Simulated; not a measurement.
# Bi2Pd4O9Li2, PBE: a self-consistent calculation at fixed positions

Program: an electronic-structure code (development build), plane waves with its own PAW datasets. The cell is a crystal's, with a point defect. It was generated, and needn't be a real material.

## Input

Lengths are in Å, energies in eV and positions fractional. Keys for the starting density, mixing and convergence are left out.

```yaml
crystal:
  lattice:
    - [6.923827, -0.084833, -0.046996]
    - [-0.084833, 6.794562, -0.039816]
    - [-0.02962, -0.025095, 4.250043]
  atoms:
    - { symbol: Bi, position: [0.259827, 0.256259, 0.48646] }
    - { symbol: Bi, position: [0.739611, 0.747498, 0.516439] }
    - { symbol: Pd, position: [0.025296, 0.017702, 0.001634] }
    - { symbol: Pd, position: [0.492301, 0.012304, 0.046941] }
    - { symbol: Pd, position: [0.503355, 0.508873, 0.983905] }
    - { symbol: Pd, position: [0.999288, 0.520832, 0.010696] }
    - { symbol: O, position: [0.258523, 0.988081, 0.25578] }
    - { symbol: O, position: [0.502649, 0.229607, 0.247056] }
    - { symbol: O, position: [0.232435, 0.523291, 0.200097] }
    - { symbol: O, position: [0.979, 0.241495, 0.225203] }
    - { symbol: O, position: [0.738798, 0.009707, 0.719064] }
    - { symbol: O, position: [0.013782, 0.717061, 0.690482] }
    - { symbol: O, position: [0.755945, 0.4737, 0.738025] }
    - { symbol: O, position: [0.47185, 0.758623, 0.802733] }
    - { symbol: Li, position: [0.757705, 0.273061, 0.503127] }
    - { symbol: Li, position: [0.259419, 0.783356, 0.483902] }
    - { symbol: O, position: [0.732083, 0.783547, 0.014514] }
kpoints:
  mp_grid: { grid: [3, 3, 4], shift: [0.5, 0.0, 0.5] }
magnetization:
  spin_polarized: false
scf:
  occupations: { method: fermi_dirac }
  lower_state_search: "off"
hamiltonian:
  pseudopotentials: { kind: paw }
  xc: pbe
basis:
  ecutwfc: 420
```

## Result

- Free energy: -58184.6574 eV per cell, -3422.6269 eV per atom (its zero depends on the PAW datasets)
- Energy extrapolated to zero smearing: -58184.5912 eV per cell
- Valence electrons: 162
- k-points at the start of the run: 18
- Spin: not polarised

Electrons near each atom are the smooth valence density's integral over a sphere (radii in Å: Bi 1.40, Pd 1.40, O 0.95, Li 1.40). The spheres may overlap, only waves up to 11 Å⁻¹ are summed, and the values aren't ionic charges.

| Atom | Electrons |
|---|---|
| Bi 1 | 13.16 |
| Bi 2 | 13.36 |
| Pd 3 | 17.67 |
| Pd 4 | 18.43 |
| Pd 5 | 17.61 |
| Pd 6 | 17.99 |
| O 7 | 5.88 |
| O 8 | 5.97 |
| O 9 | 5.77 |
| O 10 | 5.75 |
| O 11 | 5.68 |
| O 12 | 5.73 |
| O 13 | 5.75 |
| O 14 | 5.75 |
| Li 15 | 4.19 |
| Li 16 | 4.09 |
| O 17 | 5.69 |

Long-wave Fourier components of the smooth valence density, as its integral over the cell times exp(-iG·r), in electrons:

| h k l | d, Å | Re | Im |
|---|---|---|---|
| 1 0 0 | 6.922 | -2.27 | 2.08 |
| 0 1 0 | 6.793 | 0.88 | 5.40 |
| 1 -1 0 | 4.910 | 15.3 | -2.59 |
| 1 1 0 | 4.789 | -22.0 | -2.98 |
| 0 0 1 | 4.250 | 36.6 | -4.54 |
| 1 0 -1 | 3.644 | 17.5 | -1.37 |
| 0 1 -1 | 3.622 | 16.9 | 10.6 |
| 1 0 1 | 3.599 | -20.1 | 1.05 |
| 0 1 1 | 3.583 | -18.4 | -2.21 |
| 2 0 0 | 3.461 | 23.3 | -2.84 |
| 0 2 0 | 3.396 | 23.7 | -8.47 |
| 1 -1 -1 | 3.215 | -6.64 | -1.18 |
| 1 -1 1 | 3.211 | -8.59 | 7.45 |
| 1 1 -1 | 3.208 | 8.38 | -9.44 |

This state isn't known to be the ground state.
